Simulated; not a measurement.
# Se4Cr2Cu2, PBE with spin-orbit coupling: a self-consistent calculation at fixed positions

Program: an electronic-structure code (development build), plane waves with its own PAW datasets. The cell is strained, with displaced atoms. It was generated, and needn't be a real material.

## Input

Lengths are in Å, energies in eV and positions fractional. Keys for the starting density, mixing and convergence are left out.

```yaml
crystal:
  lattice:
    - [5.670377, 2.960858, 0.179009]
    - [-2.002214, 3.155002, 0.008811]
    - [2.039596, 1.091121, 6.281443]
  atoms:
    - { symbol: Se, position: [0.245582, 0.551417, 0.79547] }
    - { symbol: Se, position: [0.749619, 0.980851, 0.801096] }
    - { symbol: Cr, position: [0.016758, 0.96958, 0.987992] }
    - { symbol: Cr, position: [0.475936, 0.553639, 0.015256] }
    - { symbol: Cu, position: [0.383066, 0.566611, 0.413482] }
    - { symbol: Cu, position: [0.87337, 0.008986, 0.441419] }
    - { symbol: Se, position: [0.289163, 0.015433, 0.168309] }
    - { symbol: Se, position: [0.761223, 0.518817, 0.22271] }
kpoints:
  mp_grid: { grid: [3, 5, 3], shift: [0.0, 0.5, 0.0] }
magnetization:
  noncollinear: true
  spin_orbit: true
scf:
  occupations: { method: fermi_dirac }
hamiltonian:
  pseudopotentials: { kind: paw_fr }
  xc: pbe
basis:
  ecutwfc: 420
```

## Result

- Free energy: -41883.3449 eV per cell, -5235.4181 eV per atom (its zero depends on the PAW datasets)
- Energy extrapolated to zero smearing: -41883.1716 eV per cell
- Valence electrons: 130
- k-points at the start of the run: 23
- Spin: spinor wavefunctions, with every site's spin moment under 0.01 μB

Electrons near each atom are the smooth valence density's integral over a sphere (radii in Å: Se 1.40, Cr 1.40, Cu 1.40). The spheres may overlap, only waves up to 11 Å⁻¹ are summed, and the values aren't ionic charges.

| Atom | Electrons |
|---|---|
| Se 1 | 15.26 |
| Se 2 | 15.25 |
| Cr 3 | 13.61 |
| Cr 4 | 13.91 |
| Cu 5 | 18.60 |
| Cu 6 | 18.51 |
| Se 7 | 15.46 |
| Se 8 | 15.21 |

Long-wave Fourier components of the smooth valence density, as its integral over the cell times exp(-iG·r), in electrons:

| h k l | d, Å | Re | Im |
|---|---|---|---|
| 0 0 1 | 6.214 | 11.5 | -14.9 |
| 1 0 0 | 5.921 | -2.78 | -1.96 |
| 1 0 1 | 5.404 | -1.20 | -1.81 |
| 0 1 0 | 3.723 | 2.29 | 16.8 |
| 1 0 -1 | 3.662 | -1.74 | -13.4 |
| 1 0 2 | 3.301 | -1.60 | -0.95 |
| 1 -1 0 | 3.274 | 30.6 | 26.3 |
| 0 1 1 | 3.206 | 0.92 | 6.81 |
| 0 1 -1 | 3.182 | 3.62 | -3.11 |
| 2 0 1 | 3.168 | 24.5 | -25.7 |
| 1 -1 1 | 3.166 | -27.7 | -29.6 |
| 0 0 2 | 3.107 | 2.23 | 22.0 |
| 1 1 0 | 3.043 | 39.6 | 13.8 |
| 1 1 1 | 2.975 | -38.8 | -18.6 |

A later search on this cell and these settings reached a state 169 meV per atom lower, so the state above isn't the ground state.
